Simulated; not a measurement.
# MoO6CoSr2, r2SCAN: a self-consistent calculation at fixed positions

Program: an electronic-structure code (development build), plane waves with its own PAW datasets. The cell is a slab in vacuum. It was generated, and needn't be a real material.

## Input

Lengths are in Å, energies in eV and positions fractional. Keys for the starting density, mixing and convergence are left out.

```yaml
crystal:
  lattice:
    - [5.609887, 0.0, 0.0]
    - [2.822887, 9.345786, 0.0]
    - [0.0, 0.0, 18.7121577]
  atoms:
    - { symbol: Mo, position: [0.050507, 0.049276, 0.45425013], spin: 2.0 }
    - { symbol: O, position: [0.97708, 0.657348, 0.53786334], spin: 0.0 }
    - { symbol: O, position: [0.992978, 0.147773, 0.54563753], spin: 0.0 }
    - { symbol: O, position: [0.333394, 0.926601, 0.47114521], spin: 0.0 }
    - { symbol: O, position: [0.355052, 0.408937, 0.46743386], spin: 0.0 }
    - { symbol: O, position: [0.487796, 0.613157, 0.54426878], spin: 0.0 }
    - { symbol: O, position: [0.835036, 0.926587, 0.46530147], spin: 0.0 }
    - { symbol: Co, position: [0.63805, 0.73882, 0.50967639], spin: 3.0 }
    - { symbol: Sr, position: [0.915478, 0.410194, 0.48437925], spin: 0.0 }
    - { symbol: Sr, position: [0.461433, 0.162358, 0.54574987], spin: 0.0 }
kpoints:
  mp_grid: { grid: [4, 2, 1], shift: [0.0, 0.0, 0.0] }
magnetization:
  spin_polarized: true
scf:
  occupations: { method: cold, width: 0.1552 }
hamiltonian:
  pseudopotentials: { kind: paw }
  xc: r2scan
efield:
  axis: 3
  dipole_correction: true
  amplitude: 0.143
basis:
  ecutwfc: 500
```

## Result

- Free energy: -20614.0853 eV per cell, -2061.4085 eV per atom (its zero depends on the PAW datasets)
- Energy extrapolated to zero smearing: -20614.0847 eV per cell
- Valence electrons: 87
- k-points at the start of the run: 6
- Spin: collinear
- Total spin moment of the cell: about 5.0 μB

Electrons near each atom are the smooth valence density's integral over a sphere (radii in Å: Mo 1.40, O 0.95, Co 1.39, Sr 1.40). The spheres may overlap, only waves up to 11 Å⁻¹ are summed, and the values aren't ionic charges. The spin moments are the program's own, from other spheres that don't overlap.

| Atom | Electrons | Spin moment, μB |
|---|---|---|
| Mo 1 | 13.32 | 0.54 |
| O 2 | 5.40 | 0.46 |
| O 3 | 5.64 | 0.08 |
| O 4 | 5.75 | 0.00 |
| O 5 | 5.39 | -0.54 |
| O 6 | 5.44 | 0.43 |
| O 7 | 5.53 | 0.04 |
| Co 8 | 16.56 | 2.25 |
| Sr 9 | 7.99 | 0.02 |
| Sr 10 | 7.92 | 0.01 |

Long-wave Fourier components of the smooth valence density, as the integral over the cell of the density times exp(-iG·r), in electrons:

| h k l | d, Å | Re | Im |
|---|---|---|---|
| 0 0 1 | 18.712 | -83.8 | 0.02 |
| 0 0 2 | 9.356 | 74.8 | -0.08 |
| 0 1 0 | 9.346 | 9.34 | 6.48 |
| 0 1 1 | 8.361 | -9.78 | -10.5 |
| 0 1 -1 | 8.361 | -7.41 | -3.19 |
| 0 1 2 | 6.612 | 8.83 | 14.6 |
| 0 1 -2 | 6.612 | 4.27 | 1.09 |
| 0 0 3 | 6.237 | -61.8 | 0.16 |
| 1 1 0 | 5.376 | -5.15 | -16.0 |
| 1 0 0 | 5.370 | 2.47 | 5.92 |
| 0 1 3 | 5.188 | -6.94 | -18.2 |
| 0 1 -3 | 5.188 | -0.44 | -0.23 |
| 1 1 1 | 5.167 | 4.94 | 12.8 |
| 1 1 -1 | 5.167 | 6.01 | 18.6 |

This state isn't known to be the ground state.
